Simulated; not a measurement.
# H3CaNi, a composed functional: a self-consistent calculation at fixed positions

Program: an electronic-structure code (development build), plane waves with its own PAW datasets. The cell matches entry 1528847 of the Crystallography Open Database, at 1.034 times its volume per atom.

## Input

Lengths are in Å, energies in eV and positions fractional. Keys for the starting density, mixing and convergence are left out.

```yaml
crystal:
  lattice:
    - [3.59109, 0.0, 0.0]
    - [0.0, 3.59109, 0.0]
    - [0.0, 0.0, 3.59109]
  atoms:
    - { symbol: H, position: [0.5, 0.0, 0.0] }
    - { symbol: H, position: [0.0, 0.5, 0.0] }
    - { symbol: H, position: [0.0, 0.0, 0.5] }
    - { symbol: Ca, position: [0.5, 0.5, 0.5] }
    - { symbol: Ni, position: [0.0, 0.0, 0.0] }
kpoints:
  mp_grid: { grid: [5, 5, 5], shift: [0.0, 0.0, 0.0] }
magnetization:
  spin_polarized: false
scf:
  occupations: { method: fermi_dirac }
  lower_state_search: "off"
hamiltonian:
  pseudopotentials: { kind: paw }
  xc: { exchange: { slater: 0.56, rpw86: 0.44 }, correlation: pbe }
basis:
  ecutwfc: 420
```

## Result

- Free energy: -7635.0653 eV per cell, -1527.0131 eV per atom (its zero depends on the PAW datasets)
- Energy extrapolated to zero smearing: -7635.0341 eV per cell
- Valence electrons: 31
- k-points at the start of the run: 10
- Spin: not polarised

Electrons near each atom are the smooth valence density's integral over a sphere (radii in Å: H 0.66, Ca 1.40, Ni 1.38). The spheres may overlap, only waves up to 11 Å⁻¹ are summed, and the values aren't ionic charges.

| Atom | Electrons |
|---|---|
| H 1 | 0.65 |
| H 2 | 0.65 |
| H 3 | 0.65 |
| Ca 4 | 8.57 |
| Ni 5 | 17.81 |

Long-wave Fourier components of the smooth valence density, as its integral over the cell times exp(-iG·r), in electrons:

| h k l | d, Å | Re | Im |
|---|---|---|---|
| 0 0 1 | 3.591 | 9.03 | 0.00 |
| 0 1 0 | 3.591 | 9.03 | 0.00 |
| 1 0 0 | 3.591 | 9.03 | 0.00 |
| 0 1 1 | 2.539 | 16.6 | 0.00 |
| 0 1 -1 | 2.539 | 16.6 | 0.00 |
| 1 0 1 | 2.539 | 16.6 | 0.00 |
| 1 0 -1 | 2.539 | 16.6 | 0.00 |
| 1 1 0 | 2.539 | 16.6 | 0.00 |
| 1 -1 0 | 2.539 | 16.6 | 0.00 |
| 1 1 1 | 2.073 | 5.65 | 0.00 |
| 1 1 -1 | 2.073 | 5.65 | 0.00 |
| 1 -1 1 | 2.073 | 5.65 | 0.00 |
| 1 -1 -1 | 2.073 | 5.65 | 0.00 |
| 0 0 2 | 1.796 | 13.5 | 0.00 |

This state isn't known to be the ground state.
